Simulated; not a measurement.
# Te2Ga4Au4, r2SCAN: a self-consistent calculation at fixed positions

Program: an electronic-structure code (development build), plane waves with its own PAW datasets. The cell is a known structure type with other elements put in, at an estimated volume. It was generated, and needn't be a real material.

## Input

Lengths are in Å, energies in eV and positions fractional. Keys for the starting density, mixing and convergence are left out.

```yaml
crystal:
  lattice:
    - [0.0, 6.873849, 0.0]
    - [6.873849, 0.0, 0.0]
    - [3.436924, 3.436924, -5.074209]
  atoms:
    - { symbol: Te, position: [0.021, 0.021, 0.958] }
    - { symbol: Te, position: [0.771, 0.271, 0.458] }
    - { symbol: Ga, position: [0.61, 0.41, 0.18] }
    - { symbol: Ga, position: [0.16, 0.46, 0.68] }
    - { symbol: Ga, position: [0.21, 0.41, 0.18] }
    - { symbol: Ga, position: [0.16, 0.86, 0.68] }
    - { symbol: Au, position: [0.95, 0.67, 0.66] }
    - { symbol: Au, position: [0.42, 0.64, 0.16] }
    - { symbol: Au, position: [0.39, 0.67, 0.66] }
    - { symbol: Au, position: [0.42, 0.2, 0.16] }
kpoints:
  mp_grid: { grid: [3, 3, 4], shift: [0.0, 0.0, 0.5] }
magnetization:
  spin_polarized: false
scf:
  occupations: { method: fermi_dirac }
  lower_state_search: "off"
hamiltonian:
  pseudopotentials: { kind: paw }
  xc: r2scan
basis:
  ecutwfc: 500
```

## Result

- Free energy: -81791.4338 eV per cell, -8179.1434 eV per atom (its zero depends on the PAW datasets)
- Energy extrapolated to zero smearing: -81791.3560 eV per cell
- Valence electrons: 160
- k-points at the start of the run: 12
- Spin: not polarised

Electrons near each atom are the smooth valence density's integral over a sphere (radii in Å: Te 1.40, Ga 1.40, Au 1.40). The spheres may overlap, only waves up to 11 Å⁻¹ are summed, and the values aren't ionic charges.

| Atom | Electrons |
|---|---|
| Te 1 | 14.17 |
| Te 2 | 14.17 |
| Ga 3 | 13.57 |
| Ga 4 | 13.57 |
| Ga 5 | 13.57 |
| Ga 6 | 13.57 |
| Au 7 | 18.45 |
| Au 8 | 18.45 |
| Au 9 | 18.45 |
| Au 10 | 18.45 |

Long-wave Fourier components of the smooth valence density, as its integral over the cell times exp(-iG·r), in electrons:

| h k l | d, Å | Re | Im |
|---|---|---|---|
| 0 1 0 | 5.691 | -32.8 | 4.32 |
| 0 1 1 | 5.691 | -32.8 | -4.32 |
| 1 0 0 | 5.691 | -4.32 | -32.8 |
| 1 0 1 | 5.691 | -4.32 | 32.8 |
| 1 1 0 | 3.510 | 31.3 | 14.0 |
| 1 1 2 | 3.510 | 31.3 | -14.0 |
| 1 -1 1 | 3.510 | 31.3 | -14.0 |
| 1 -1 -1 | 3.510 | 31.3 | 14.0 |
| 0 2 1 | 3.437 | 26.5 | 0.00 |
| 2 0 1 | 3.437 | 26.5 | 0.00 |
| 0 1 2 | 3.035 | 43.5 | 18.3 |
| 0 1 -1 | 3.035 | 43.5 | -18.3 |
| 1 0 2 | 3.035 | -18.3 | 43.5 |
| 1 0 -1 | 3.035 | -18.3 | -43.5 |

This state isn't known to be the ground state.
